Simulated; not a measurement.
# Zr2S2Ni2, PBE: a self-consistent calculation at fixed positions

Program: an electronic-structure code (development build), plane waves with its own PAW datasets. The cell is a known structure type with other elements put in, at an estimated volume. It was generated, and needn't be a real material.

## Input

Lengths are in Å, energies in eV and positions fractional. Keys for the starting density, mixing and convergence are left out.

```yaml
crystal:
  lattice:
    - [3.44678214, 0.0, 0.0]
    - [0.0, 3.44678214, 0.0]
    - [0.0, 0.0, 7.69248057]
  atoms:
    - { symbol: Zr, position: [0.0, 0.5, 0.263] }
    - { symbol: Zr, position: [0.5, 0.0, 0.737] }
    - { symbol: S, position: [0.0, 0.5, 0.62] }
    - { symbol: S, position: [0.5, 0.0, 0.38] }
    - { symbol: Ni, position: [0.0, 0.0, 0.0], spin: 2, spin_axis: [0.23293, 0.96963, -0.07457] }
    - { symbol: Ni, position: [0.5, 0.5, 0.0], spin: 2, spin_axis: [0.3955, -0.78811, 0.47167] }
kpoints:
  mp_grid: { grid: [5, 5, 3], shift: [0.5, 0.5, 0.5] }
magnetization:
  noncollinear: true
  spin_orbit: false
scf:
  occupations: { method: fermi_dirac, width: 0.0296 }
hamiltonian:
  pseudopotentials: { kind: paw }
  xc: pbe
basis:
  ecutwfc: 420
```

## Result

- Free energy: -21856.6858 eV per cell, -3642.7810 eV per atom (its zero depends on the PAW datasets)
- Energy extrapolated to zero smearing: -21856.6836 eV per cell
- Valence electrons: 72
- k-points at the start of the run: 12
- Spin: spinor wavefunctions, with every site's spin moment under 0.01 μB

Electrons near each atom are the smooth valence density's integral over a sphere (radii in Å: Zr 1.40, S 1.32, Ni 1.38). The spheres may overlap, only waves up to 11 Å⁻¹ are summed, and the values aren't ionic charges.

| Atom | Electrons |
|---|---|
| Zr 1 | 10.27 |
| Zr 2 | 10.27 |
| S 3 | 5.56 |
| S 4 | 5.56 |
| Ni 5 | 17.91 |
| Ni 6 | 17.91 |

Long-wave Fourier components of the smooth valence density, as its integral over the cell times exp(-iG·r), in electrons:

| h k l | d, Å | Re | Im |
|---|---|---|---|
| 0 0 1 | 7.692 | 24.9 | 0.00 |
| 0 0 2 | 3.846 | 15.8 | 0.00 |
| 0 1 1 | 3.146 | 0.00 | 8.52 |
| 0 1 -1 | 3.146 | 0.00 | -8.52 |
| 1 0 1 | 3.146 | 0.00 | -8.52 |
| 1 0 -1 | 3.146 | 0.00 | 8.52 |
| 0 1 2 | 2.567 | 0.00 | 2.29 |
| 0 1 -2 | 2.567 | 0.00 | -2.29 |
| 1 0 2 | 2.567 | 0.00 | -2.29 |
| 1 0 -2 | 2.567 | 0.00 | 2.29 |
| 0 0 3 | 2.564 | 29.9 | 0.00 |
| 1 1 0 | 2.437 | 11.7 | 0.00 |
| 1 -1 0 | 2.437 | 11.7 | 0.00 |
| 1 1 1 | 2.323 | 26.2 | 0.00 |

This state isn't known to be the ground state.
